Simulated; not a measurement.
# Cd2Ni6N2, r2SCAN: a self-consistent calculation at fixed positions

Program: an electronic-structure code (development build), plane waves with its own PAW datasets. The cell is a slab in vacuum. It was generated, and needn't be a real material.

## Input

Lengths are in Å, energies in eV and positions fractional. Keys for the starting density, mixing and convergence are left out.

```yaml
crystal:
  lattice:
    - [3.860127, 0.0, 0.0]
    - [0.006106, -3.891552, 0.0]
    - [0.0, 0.0, 23.03711566]
  atoms:
    - { symbol: Cd, position: [0.986728, 0.989238, 0.3689698] }
    - { symbol: Cd, position: [0.964424, 0.990432, 0.5387919] }
    - { symbol: Ni, position: [0.48605, 0.991413, 0.4571309] }
    - { symbol: Ni, position: [0.47945, 0.987948, 0.626496] }
    - { symbol: Ni, position: [0.003028, 0.521387, 0.45634514] }
    - { symbol: Ni, position: [0.010196, 0.486951, 0.6310302] }
    - { symbol: Ni, position: [0.503313, 0.483187, 0.37243643] }
    - { symbol: Ni, position: [0.522103, 0.521135, 0.54766422] }
    - { symbol: "N", position: [0.501439, 0.489829, 0.45774968] }
    - { symbol: "N", position: [0.517821, 0.526442, 0.62829417] }
kpoints:
  mp_grid: { grid: [5, 5, 1], shift: [0.0, 0.5, 0.0] }
magnetization:
  spin_polarized: false
scf:
  occupations: { method: fermi_dirac, width: 0.1175 }
  lower_state_search: "off"
hamiltonian:
  pseudopotentials: { kind: paw }
  xc: r2scan
efield:
  axis: 3
  dipole_correction: true
  amplitude: -0.296
basis:
  ecutwfc: 500
```

## Result

- Free energy: -52375.2846 eV per cell, -5237.5285 eV per atom (its zero depends on the PAW datasets)
- Energy extrapolated to zero smearing: -52375.1002 eV per cell
- Valence electrons: 158
- k-points at the start of the run: 13
- Spin: not polarised

Electrons near each atom are the smooth valence density's integral over a sphere (radii in Å: Cd 1.40, Ni 1.38, N 1.02). The spheres may overlap, only waves up to 11 Å⁻¹ are summed, and the values aren't ionic charges.

| Atom | Electrons |
|---|---|
| Cd 1 | 18.75 |
| Cd 2 | 18.93 |
| Ni 3 | 17.98 |
| Ni 4 | 17.89 |
| Ni 5 | 18.02 |
| Ni 6 | 17.77 |
| Ni 7 | 17.51 |
| Ni 8 | 18.01 |
| N 9 | 4.97 |
| N 10 | 4.99 |

Long-wave Fourier components of the smooth valence density, as its integral over the cell times exp(-iG·r), in electrons:

| h k l | d, Å | Re | Im |
|---|---|---|---|
| 0 0 1 | 23.037 | -130 | 1.28 |
| 0 0 2 | 11.519 | 62.1 | -1.45 |
| 0 0 3 | 7.679 | 5.32 | -0.08 |
| 0 0 4 | 5.759 | -37.8 | 2.93 |
| 0 0 5 | 4.607 | 27.3 | -5.80 |
| 0 1 0 | 3.892 | -6.53 | 5.58 |
| 1 0 0 | 3.860 | -6.99 | 3.12 |
| 0 0 6 | 3.840 | 5.92 | 7.19 |
| 0 1 1 | 3.837 | 4.20 | -8.60 |
| 0 1 -1 | 3.837 | 5.96 | -2.06 |
| 1 0 1 | 3.807 | 7.24 | -5.96 |
| 1 0 -1 | 3.807 | 5.09 | -0.43 |
| 0 1 2 | 3.687 | -0.19 | 7.92 |
| 0 1 -2 | 3.687 | -2.82 | 1.35 |

This state isn't known to be the ground state.
